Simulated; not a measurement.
# Zr12Ir4, PBE: a self-consistent calculation at fixed positions

Program: an electronic-structure code (development build), plane waves with its own PAW datasets. The cell is strained, with displaced atoms. It was generated, and needn't be a real material.

## Input

Lengths are in Å, energies in eV and positions fractional. Keys for the starting density, mixing and convergence are left out.

```yaml
crystal:
  lattice:
    - [0.076772, -0.004453, 5.608894]
    - [5.422016, -5.372733, 2.881827]
    - [5.301429, 5.328918, -2.73555]
  atoms:
    - { symbol: Zr, position: [0.532173, 0.003959, 0.580092] }
    - { symbol: Zr, position: [0.432058, 0.580454, 0.999407] }
    - { symbol: Zr, position: [0.964586, 0.996316, 0.416637] }
    - { symbol: Zr, position: [0.042029, 0.394241, 0.997691] }
    - { symbol: Ir, position: [0.002169, 0.289782, 0.291246] }
    - { symbol: Ir, position: [0.717818, 0.286745, 0.713735] }
    - { symbol: Ir, position: [0.006454, 0.704885, 0.713675] }
    - { symbol: Ir, position: [0.288209, 0.709539, 0.288835] }
    - { symbol: Zr, position: [0.523423, 0.347576, 0.357662] }
    - { symbol: Zr, position: [0.15264, 0.345946, 0.654222] }
    - { symbol: Zr, position: [0.492496, 0.636579, 0.647406] }
    - { symbol: Zr, position: [0.833733, 0.646868, 0.345493] }
    - { symbol: Zr, position: [0.354031, 0.991025, 0.209602] }
    - { symbol: Zr, position: [0.646399, 0.187774, 0.99812] }
    - { symbol: Zr, position: [0.165113, 0.002951, 0.828642] }
    - { symbol: Zr, position: [0.845252, 0.818666, 0.003762] }
kpoints:
  mp_grid: { grid: [4, 3, 3], shift: [0.5, 0.5, 0.0] }
magnetization:
  spin_polarized: false
scf:
  occupations: { method: fermi_dirac }
  lower_state_search: "off"
hamiltonian:
  pseudopotentials: { kind: paw }
  xc: pbe
basis:
  ecutwfc: 420
```

## Result

- Free energy: -97955.1532 eV per cell, -6122.1971 eV per atom (its zero depends on the PAW datasets)
- Energy extrapolated to zero smearing: -97954.8477 eV per cell
- Valence electrons: 212
- k-points at the start of the run: 18
- Spin: not polarised

Electrons near each atom are the smooth valence density's integral over a sphere (radii in Å: Zr 1.40, Ir 1.40). The spheres may overlap, only waves up to 11 Å⁻¹ are summed, and the values aren't ionic charges.

| Atom | Electrons |
|---|---|
| Zr 1 | 10.18 |
| Zr 2 | 10.22 |
| Zr 3 | 10.17 |
| Zr 4 | 10.20 |
| Ir 5 | 16.19 |
| Ir 6 | 16.24 |
| Ir 7 | 16.14 |
| Ir 8 | 16.25 |
| Zr 9 | 10.15 |
| Zr 10 | 10.17 |
| Zr 11 | 10.13 |
| Zr 12 | 10.12 |
| Zr 13 | 10.30 |
| Zr 14 | 10.22 |
| Zr 15 | 10.15 |
| Zr 16 | 10.17 |

Long-wave Fourier components of the smooth valence density, as its integral over the cell times exp(-iG·r), in electrons:

| h k l | d, Å | Re | Im |
|---|---|---|---|
| 0 1 0 | 7.603 | -7.83 | -2.37 |
| 0 0 1 | 7.541 | -8.11 | -0.68 |
| 0 1 1 | 5.360 | 1.38 | -2.18 |
| 0 1 -1 | 5.348 | -3.37 | 1.36 |
| 1 1 0 | 5.025 | 15.2 | -1.10 |
| 1 1 -1 | 4.969 | 15.3 | 2.32 |
| 1 0 0 | 4.963 | 12.5 | -1.95 |
| 1 0 -1 | 4.914 | 13.0 | -2.19 |
| 0 2 0 | 3.802 | -24.9 | 0.13 |
| 0 0 2 | 3.771 | -24.8 | 3.99 |
| 1 2 0 | 3.696 | -18.4 | 0.44 |
| 1 1 1 | 3.679 | -14.9 | 2.99 |
| 1 2 -1 | 3.672 | -14.3 | 1.26 |
| 1 0 1 | 3.653 | -9.90 | 0.71 |

This state isn't known to be the ground state.
